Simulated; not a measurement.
# YPd2Ge2, PBE: a self-consistent calculation at fixed positions

Program: an electronic-structure code (development build), plane waves with its own PAW datasets. The cell is a known structure type with other elements put in, at an estimated volume. It was generated, and needn't be a real material.

## Input

Lengths are in Å, energies in eV and positions fractional. Keys for the starting density, mixing and convergence are left out.

```yaml
crystal:
  lattice:
    - [0.0, 4.196974, 0.0]
    - [4.196974, 0.0, 0.0]
    - [2.098487, 2.098487, -5.006863]
  atoms:
    - { symbol: "Y", position: [0.0, 0.0, 0.0] }
    - { symbol: Pd, position: [0.75, 0.25, 0.5] }
    - { symbol: Pd, position: [0.25, 0.75, 0.5] }
    - { symbol: Ge, position: [0.375, 0.375, 0.25] }
    - { symbol: Ge, position: [0.625, 0.625, 0.75] }
kpoints:
  mp_grid: { grid: [5, 5, 4], shift: [0.0, 0.0, 0.5] }
magnetization:
  spin_polarized: false
scf:
  occupations: { method: fermi_dirac }
  lower_state_search: "off"
hamiltonian:
  pseudopotentials: { kind: paw }
  xc: pbe
basis:
  ecutwfc: 420
```

## Result

- Free energy: -26388.1957 eV per cell, -5277.6391 eV per atom (its zero depends on the PAW datasets)
- Energy extrapolated to zero smearing: -26388.1575 eV per cell
- Valence electrons: 75
- k-points at the start of the run: 30
- Spin: not polarised

Electrons near each atom are the smooth valence density's integral over a sphere (radii in Å: Y 1.40, Pd 1.40, Ge 1.40). The spheres may overlap, only waves up to 11 Å⁻¹ are summed, and the values aren't ionic charges.

| Atom | Electrons |
|---|---|
| Y 1 | 8.79 |
| Pd 2 | 17.67 |
| Pd 3 | 17.67 |
| Ge 4 | 13.38 |
| Ge 5 | 13.38 |

Long-wave Fourier components of the smooth valence density, as its integral over the cell times exp(-iG·r), in electrons:

| h k l | d, Å | Re | Im |
|---|---|---|---|
| 0 0 1 | 5.007 | -22.4 | 0.00 |
| 0 1 0 | 3.871 | -8.83 | 0.00 |
| 0 1 1 | 3.871 | -8.83 | 0.00 |
| 1 0 0 | 3.871 | -8.83 | 0.00 |
| 1 0 1 | 3.871 | -8.83 | 0.00 |
| 1 1 1 | 2.968 | 1.19 | 0.00 |
| 1 -1 0 | 2.968 | 1.19 | 0.00 |
| 0 1 2 | 2.612 | 16.9 | 0.00 |
| 0 1 -1 | 2.612 | 16.9 | 0.00 |
| 1 0 2 | 2.612 | 16.9 | 0.00 |
| 1 0 -1 | 2.612 | 16.9 | 0.00 |
| 1 1 0 | 2.553 | 24.3 | 0.00 |
| 1 1 2 | 2.553 | 24.3 | 0.00 |
| 1 -1 1 | 2.553 | 24.3 | 0.00 |

This state isn't known to be the ground state.
